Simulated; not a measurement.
# Mn2P2Rb2, r2SCAN: a self-consistent calculation at fixed positions

Program: an electronic-structure code (development build), plane waves with its own PAW datasets. The cell is strained, with displaced atoms. It was generated, and needn't be a real material.

## Input

Lengths are in Å, energies in eV and positions fractional. Keys for the starting density, mixing and convergence are left out.

```yaml
crystal:
  lattice:
    - [4.164064, -0.004732, 0.025042]
    - [-0.004732, 4.299234, 0.015041]
    - [0.046698, 0.028048, 7.720646]
  atoms:
    - { symbol: Mn, position: [0.00202, 0.002191, 0.004842] }
    - { symbol: Mn, position: [0.505061, 0.506125, 0.002561] }
    - { symbol: P, position: [0.99872, 0.483099, 0.175251] }
    - { symbol: P, position: [0.498496, 0.997604, 0.824768] }
    - { symbol: Rb, position: [0.010389, 0.493353, 0.638716] }
    - { symbol: Rb, position: [0.502642, 0.996254, 0.359701] }
kpoints:
  mp_grid: { grid: [4, 4, 3], shift: [0.0, 0.5, 0.5] }
magnetization:
  spin_polarized: false
scf:
  occupations: { method: fermi_dirac, width: 0.0371 }
  lower_state_search: "off"
hamiltonian:
  pseudopotentials: { kind: paw }
  xc: r2scan
basis:
  ecutwfc: 500
```

## Result

- Free energy: -15881.4944 eV per cell, -2646.9157 eV per atom (its zero depends on the PAW datasets)
- Energy extrapolated to zero smearing: -15881.4766 eV per cell
- Valence electrons: 58
- k-points at the start of the run: 24
- Spin: not polarised

Electrons near each atom are the smooth valence density's integral over a sphere (radii in Å: Mn 1.40, P 1.39, Rb 1.40). The spheres may overlap, only waves up to 11 Å⁻¹ are summed, and the values aren't ionic charges.

| Atom | Electrons |
|---|---|
| Mn 1 | 14.34 |
| Mn 2 | 14.34 |
| P 3 | 4.57 |
| P 4 | 4.52 |
| Rb 5 | 7.51 |
| Rb 6 | 7.52 |

Long-wave Fourier components of the smooth valence density, as the integral over the cell of the density times exp(-iG·r), in electrons:

| h k l | d, Å | Re | Im |
|---|---|---|---|
| 0 0 1 | 7.720 | 22.3 | -0.70 |
| 0 1 0 | 4.299 | 0.03 | -0.09 |
| 1 0 0 | 4.164 | -0.01 | -0.05 |
| 0 0 2 | 3.860 | 18.2 | -1.12 |
| 0 1 1 | 3.768 | 0.02 | -3.22 |
| 0 1 -1 | 3.745 | 0.07 | 3.71 |
| 1 0 1 | 3.683 | 0.34 | 3.50 |
| 1 0 -1 | 3.646 | -0.39 | -2.72 |
| 1 -1 0 | 2.994 | 8.82 | 0.89 |
| 1 1 0 | 2.987 | 8.78 | -1.21 |
| 0 1 2 | 2.882 | -0.49 | 10.3 |
| 0 1 -2 | 2.862 | 0.32 | -9.51 |
| 1 0 2 | 2.848 | -0.22 | -10.1 |
| 1 0 -2 | 2.814 | 0.34 | 10.3 |

This state isn't known to be the ground state. Spin polarisation was switched off, and a magnetic state may lie much lower.
